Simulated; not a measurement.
# Ga2Ca6Mn2H2Br2, r2SCAN: a self-consistent calculation at fixed positions

Program: an electronic-structure code (development build), plane waves with its own PAW datasets. The cell is a stack of two films. It was generated, and needn't be a real material.

## Input

Lengths are in Å, energies in eV and positions fractional. Keys for the starting density, mixing and convergence are left out.

```yaml
crystal:
  lattice:
    - [3.659372, -0.001651, -0.020355]
    - [0.865109, 8.940005, 0.033874]
    - [-0.050391, 0.039351, 9.057647]
  atoms:
    - { symbol: Ga, position: [0.023297, 0.482967, 0.429237] }
    - { symbol: Ga, position: [0.932368, 0.642419, 0.148407] }
    - { symbol: Ca, position: [0.180243, 0.129914, 0.434564] }
    - { symbol: Ca, position: [0.756633, 0.00203, 0.13873] }
    - { symbol: Mn, position: [0.759284, 0.962398, 0.429155] }
    - { symbol: Mn, position: [0.153786, 0.171546, 0.144819] }
    - { symbol: Ca, position: [0.35031, 0.802611, 0.429539] }
    - { symbol: Ca, position: [0.605567, 0.322847, 0.140018] }
    - { symbol: Ca, position: [0.602368, 0.511258, 0.687654] }
    - { symbol: Ca, position: [0.121944, 0.788591, 0.870117] }
    - { symbol: H, position: [0.598971, 0.652507, 0.871428] }
    - { symbol: H, position: [0.115558, 0.644028, 0.681455] }
    - { symbol: Br, position: [0.60891, 0.973062, 0.670863] }
    - { symbol: Br, position: [0.109173, 0.320537, 0.875586] }
kpoints:
  mp_grid: { grid: [5, 2, 2], shift: [0.0, 0.5, 0.5] }
magnetization:
  spin_polarized: false
scf:
  occupations: { method: cold, width: 0.0771 }
  lower_state_search: "off"
hamiltonian:
  pseudopotentials: { kind: paw }
  xc: r2scan
basis:
  ecutwfc: 500
```

## Result

- Free energy: -31929.5277 eV per cell, -2280.6806 eV per atom (its zero depends on the PAW datasets)
- Energy extrapolated to zero smearing: -31929.5282 eV per cell
- Valence electrons: 132
- k-points at the start of the run: 10
- Spin: not polarised

Electrons near each atom are the smooth valence density's integral over a sphere (radii in Å: Ga 1.40, Ca 1.40, Mn 1.40, H 0.66, Br 1.40). The spheres may overlap, only waves up to 11 Å⁻¹ are summed, and the values aren't ionic charges.

| Atom | Electrons |
|---|---|
| Ga 1 | 11.83 |
| Ga 2 | 11.76 |
| Ca 3 | 8.98 |
| Ca 4 | 9.01 |
| Mn 5 | 15.25 |
| Mn 6 | 15.00 |
| Ca 7 | 8.97 |
| Ca 8 | 8.98 |
| Ca 9 | 8.54 |
| Ca 10 | 8.51 |
| H 11 | 0.69 |
| H 12 | 0.69 |
| Br 13 | 6.30 |
| Br 14 | 6.15 |

Long-wave Fourier components of the smooth valence density, as its integral over the cell times exp(-iG·r), in electrons:

| h k l | d, Å | Re | Im |
|---|---|---|---|
| 0 0 1 | 9.057 | -8.40 | -28.0 |
| 0 1 0 | 8.940 | 10.5 | -0.88 |
| 0 1 1 | 6.390 | -18.0 | -20.0 |
| 0 1 -1 | 6.335 | 4.68 | 2.47 |
| 0 0 2 | 4.529 | 6.57 | -4.50 |
| 0 2 0 | 4.470 | 10.8 | -4.60 |
| 0 1 2 | 4.054 | -5.47 | 5.99 |
| 0 1 -2 | 4.026 | 21.8 | -2.57 |
| 0 2 1 | 4.022 | -41.5 | -8.02 |
| 0 2 -1 | 3.995 | -15.0 | -11.1 |
| 1 0 0 | 3.642 | 19.9 | 3.35 |
| 1 1 0 | 3.492 | -14.9 | 3.37 |
| 1 0 -1 | 3.393 | 2.28 | 11.7 |
| 1 0 1 | 3.365 | 8.06 | -16.6 |

This state isn't known to be the ground state.
